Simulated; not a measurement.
# OB6, a composed functional: a self-consistent calculation at fixed positions

Program: an electronic-structure code (development build), plane waves with its own PAW datasets. The cell is a known structure type with other elements put in, then strained and with its atoms displaced. It was generated, and needn't be a real material.

## Input

Lengths are in Å, energies in eV and positions fractional. Keys for the starting density, mixing and convergence are left out.

```yaml
crystal:
  lattice:
    - [3.615866, 0.001139, -0.015584]
    - [0.001139, 3.60084, -0.010893]
    - [-0.015584, -0.010893, 3.669005]
  atoms:
    - { symbol: O, position: [0.023307, 0.958092, 0.966982] }
    - { symbol: B, position: [0.490965, 0.488383, 0.199768] }
    - { symbol: B, position: [0.474142, 0.488108, 0.787466] }
    - { symbol: B, position: [0.211029, 0.488241, 0.536538] }
    - { symbol: B, position: [0.806935, 0.504778, 0.509839] }
    - { symbol: B, position: [0.543959, 0.184604, 0.52749] }
    - { symbol: B, position: [0.492593, 0.805666, 0.511962] }
kpoints:
  mp_grid: { grid: [5, 5, 5], shift: [0.5, 0.5, 0.0] }
magnetization:
  spin_polarized: false
scf:
  occupations: { method: cold, width: 0.0163 }
  lower_state_search: "off"
hamiltonian:
  pseudopotentials: { kind: paw }
  xc:
    exchange: { pbe: { weight: 1.0, kappa: 0.935, mu: 0.16 } }
    correlation: lda
basis:
  ecutwfc: 420
```

## Result

- Free energy: -1501.3668 eV per cell, -214.4810 eV per atom (its zero depends on the PAW datasets)
- Energy extrapolated to zero smearing: -1501.3668 eV per cell
- Valence electrons: 24
- k-points at the start of the run: 63
- Spin: not polarised

Electrons near each atom are the smooth valence density's integral over a sphere (radii in Å: O 0.95, B 1.15). The spheres may overlap, only waves up to 11 Å⁻¹ are summed, and the values aren't ionic charges.

| Atom | Electrons |
|---|---|
| O 1 | 5.27 |
| B 2 | 4.08 |
| B 3 | 4.90 |
| B 4 | 4.71 |
| B 5 | 4.42 |
| B 6 | 4.60 |
| B 7 | 4.56 |

Long-wave Fourier components of the smooth valence density, as its integral over the cell times exp(-iG·r), in electrons:

| h k l | d, Å | Re | Im |
|---|---|---|---|
| 0 0 1 | 3.669 | -1.63 | 2.12 |
| 1 0 0 | 3.616 | -1.42 | -0.77 |
| 0 1 0 | 3.601 | -1.33 | 0.92 |
| 1 0 -1 | 2.586 | 4.38 | -1.31 |
| 0 1 -1 | 2.578 | 4.56 | 0.57 |
| 1 0 1 | 2.564 | 5.21 | -0.40 |
| 0 1 1 | 2.562 | 4.43 | 1.33 |
| 1 1 0 | 2.552 | 4.80 | 1.00 |
| 1 -1 0 | 2.551 | 4.11 | -1.18 |
| 1 1 -1 | 2.105 | 4.69 | -0.25 |
| 1 -1 -1 | 2.096 | 4.28 | -1.98 |
| 1 -1 1 | 2.092 | 4.43 | -0.79 |
| 1 1 1 | 2.085 | 3.86 | 1.01 |
| 0 0 2 | 1.834 | 3.67 | 0.40 |

This state isn't known to be the ground state.
